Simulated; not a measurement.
# Na4O8Cr2, r2SCAN +U: a self-consistent calculation at fixed positions

Program: an electronic-structure code (development build), plane waves with its own PAW datasets. The cell matches entry 2107101 of the Crystallography Open Database, at 0.981 times its volume per atom.

## Input

Lengths are in Å, energies in eV and positions fractional. Keys for the starting density, mixing and convergence are left out.

```yaml
crystal:
  lattice:
    - [2.91251537, 4.59632885, 0.0]
    - [2.91251537, -4.59632885, 0.0]
    - [0.0, 0.0, -7.09993938]
  atoms:
    - { symbol: Na, position: [0.1882, 0.8118, 0.75], spin: 0.0 }
    - { symbol: Na, position: [0.8118, 0.1882, 0.25], spin: 0.0 }
    - { symbol: O, position: [0.72758, 0.81244, 0.75], spin: 0.0 }
    - { symbol: O, position: [0.27242, 0.18756, 0.25], spin: 0.0 }
    - { symbol: O, position: [0.81244, 0.72758, 0.25], spin: 0.0 }
    - { symbol: O, position: [0.18756, 0.27242, 0.75], spin: 0.0 }
    - { symbol: O, position: [0.24929, 0.75071, 0.43598], spin: 0.0 }
    - { symbol: O, position: [0.75071, 0.24929, 0.93598], spin: 0.0 }
    - { symbol: O, position: [0.75071, 0.24929, 0.56402], spin: 0.0 }
    - { symbol: O, position: [0.24929, 0.75071, 0.06402], spin: 0.0 }
    - { symbol: Na, position: [0.5, 0.5, 0.0], spin: 0.0 }
    - { symbol: Na, position: [0.5, 0.5, 0.5], spin: 0.0 }
    - { symbol: Cr, position: [0.85361, 0.14639, 0.75], spin: 3.0 }
    - { symbol: Cr, position: [0.14639, 0.85361, 0.25], spin: 3.0 }
kpoints:
  mp_grid: { grid: [4, 4, 3], shift: [0.5, 0.5, 0.5] }
magnetization:
  spin_polarized: true
scf:
  occupations: { method: gaussian, width: 0.0525 }
  lower_state_search: "off"
hamiltonian:
  pseudopotentials: { kind: paw }
  xc: r2scan
  hubbard: { projectors: atomic, sites: [{ species: Cr, l: d, u_eff: 5.28 }] }
basis:
  ecutwfc: 500
```

## Result

- Free energy: -17263.9955 eV per cell, -1233.1425 eV per atom (its zero depends on the PAW datasets)
- Energy extrapolated to zero smearing: -17263.9955 eV per cell
- Valence electrons: 112
- k-points at the start of the run: 12
- Spin: collinear, with every site's spin moment under 0.01 μB

Electrons near each atom are the smooth valence density's integral over a sphere (radii in Å: Na 1.40, O 0.95, Cr 1.40). The spheres may overlap, only waves up to 11 Å⁻¹ are summed, and the values aren't ionic charges.

| Atom | Electrons |
|---|---|
| Na 1 | 8.30 |
| Na 2 | 8.30 |
| O 3 | 5.73 |
| O 4 | 5.73 |
| O 5 | 5.73 |
| O 6 | 5.73 |
| O 7 | 5.74 |
| O 8 | 5.74 |
| O 9 | 5.74 |
| O 10 | 5.74 |
| Na 11 | 8.37 |
| Na 12 | 8.37 |
| Cr 13 | 17.09 |
| Cr 14 | 17.09 |

Long-wave Fourier components of the smooth valence density, as its integral over the cell times exp(-iG·r), in electrons:

| h k l | d, Å | Re | Im |
|---|---|---|---|
| 0 1 0 | 4.920 | 7.04 | 0.00 |
| 1 0 0 | 4.920 | 7.04 | 0.00 |
| 1 -1 0 | 4.596 | -4.51 | 0.00 |
| 0 1 1 | 4.044 | 12.2 | 0.00 |
| 0 1 -1 | 4.044 | -12.2 | 0.00 |
| 1 0 1 | 4.044 | -12.2 | 0.00 |
| 1 0 -1 | 4.044 | 12.2 | 0.00 |
| 1 -1 1 | 3.858 | -20.5 | 0.00 |
| 1 -1 -1 | 3.858 | 20.5 | 0.00 |
| 0 0 2 | 3.550 | -26.1 | 0.00 |
| 1 1 0 | 2.913 | 44.8 | 0.00 |
| 0 1 2 | 2.879 | -31.0 | 0.00 |
| 0 1 -2 | 2.879 | -31.0 | 0.00 |
| 1 0 2 | 2.879 | -31.0 | 0.00 |

This state isn't known to be the ground state.
